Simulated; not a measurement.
# Bi4Pt6S4, a composed functional: a self-consistent calculation at fixed positions

Program: an electronic-structure code (development build), plane waves with its own PAW datasets. The cell is disordered. It was generated, and needn't be a real material.

## Input

Lengths are in Å, energies in eV and positions fractional. Keys for the starting density, mixing and convergence are left out.

```yaml
crystal:
  lattice:
    - [6.62392, -2.150903, 0.088073]
    - [-0.795338, 7.837259, -0.197636]
    - [2.51462, -1.790382, 6.751643]
  atoms:
    - { symbol: Bi, position: [0.150641, 0.271463, 0.694932] }
    - { symbol: Bi, position: [0.647172, 0.598786, 0.270924] }
    - { symbol: Bi, position: [0.678786, 0.975118, 0.854971] }
    - { symbol: Bi, position: [0.809687, 0.477072, 0.535145] }
    - { symbol: Pt, position: [0.416107, 0.017659, 0.633875] }
    - { symbol: Pt, position: [0.473377, 0.570659, 0.942296] }
    - { symbol: Pt, position: [0.501972, 0.177266, 0.279906] }
    - { symbol: Pt, position: [0.166475, 0.155205, 0.089406] }
    - { symbol: Pt, position: [0.988502, 0.762568, 0.894612] }
    - { symbol: Pt, position: [0.167227, 0.765667, 0.264749] }
    - { symbol: S, position: [0.735599, 0.361992, 0.893081] }
    - { symbol: S, position: [0.366637, 0.662083, 0.671511] }
    - { symbol: S, position: [0.912574, 0.003651, 0.439912] }
    - { symbol: S, position: [0.961876, 0.400988, 0.109298] }
kpoints:
  mp_grid: { grid: [3, 3, 3], shift: [0.0, 0.5, 0.0] }
magnetization:
  spin_polarized: false
scf:
  occupations: { method: fermi_dirac }
  lower_state_search: "off"
hamiltonian:
  pseudopotentials: { kind: paw }
  xc: { exchange: r2scan, correlation: pbe }
basis:
  ecutwfc: 500
```

## Result

- Free energy: -128461.2043 eV per cell, -9175.8003 eV per atom (its zero depends on the PAW datasets)
- Energy extrapolated to zero smearing: -128461.0579 eV per cell
- Valence electrons: 192
- k-points at the start of the run: 14
- Spin: not polarised

Electrons near each atom are the smooth valence density's integral over a sphere (radii in Å: Bi 1.40, Pt 1.40, S 1.32). The spheres may overlap, only waves up to 11 Å⁻¹ are summed, and the values aren't ionic charges.

| Atom | Electrons |
|---|---|
| Bi 1 | 12.62 |
| Bi 2 | 12.63 |
| Bi 3 | 12.61 |
| Bi 4 | 12.62 |
| Pt 5 | 16.65 |
| Pt 6 | 16.72 |
| Pt 7 | 16.71 |
| Pt 8 | 16.58 |
| Pt 9 | 16.66 |
| Pt 10 | 16.61 |
| S 11 | 5.25 |
| S 12 | 5.21 |
| S 13 | 5.14 |
| S 14 | 5.22 |

Long-wave Fourier components of the smooth valence density, as its integral over the cell times exp(-iG·r), in electrons:

| h k l | d, Å | Re | Im |
|---|---|---|---|
| 0 1 0 | 7.119 | 3.46 | 1.77 |
| 0 0 1 | 6.692 | 16.3 | 1.91 |
| 1 0 0 | 6.016 | -9.31 | -9.16 |
| 1 -1 1 | 5.632 | -0.17 | 12.8 |
| 1 -1 0 | 5.569 | 4.17 | -28.2 |
| 1 0 1 | 5.458 | 2.76 | -4.01 |
| 0 1 -1 | 5.314 | -2.45 | 3.15 |
| 0 1 1 | 4.531 | -5.82 | 13.9 |
| 1 1 0 | 4.001 | -7.63 | -10.0 |
| 1 0 -1 | 3.882 | 11.2 | -5.23 |
| 1 -2 1 | 3.808 | -6.95 | -19.9 |
| 1 1 1 | 3.650 | 11.3 | -5.82 |
| 1 -1 2 | 3.640 | 16.7 | 12.2 |
| 1 -2 0 | 3.620 | -21.0 | 4.28 |

This state isn't known to be the ground state.
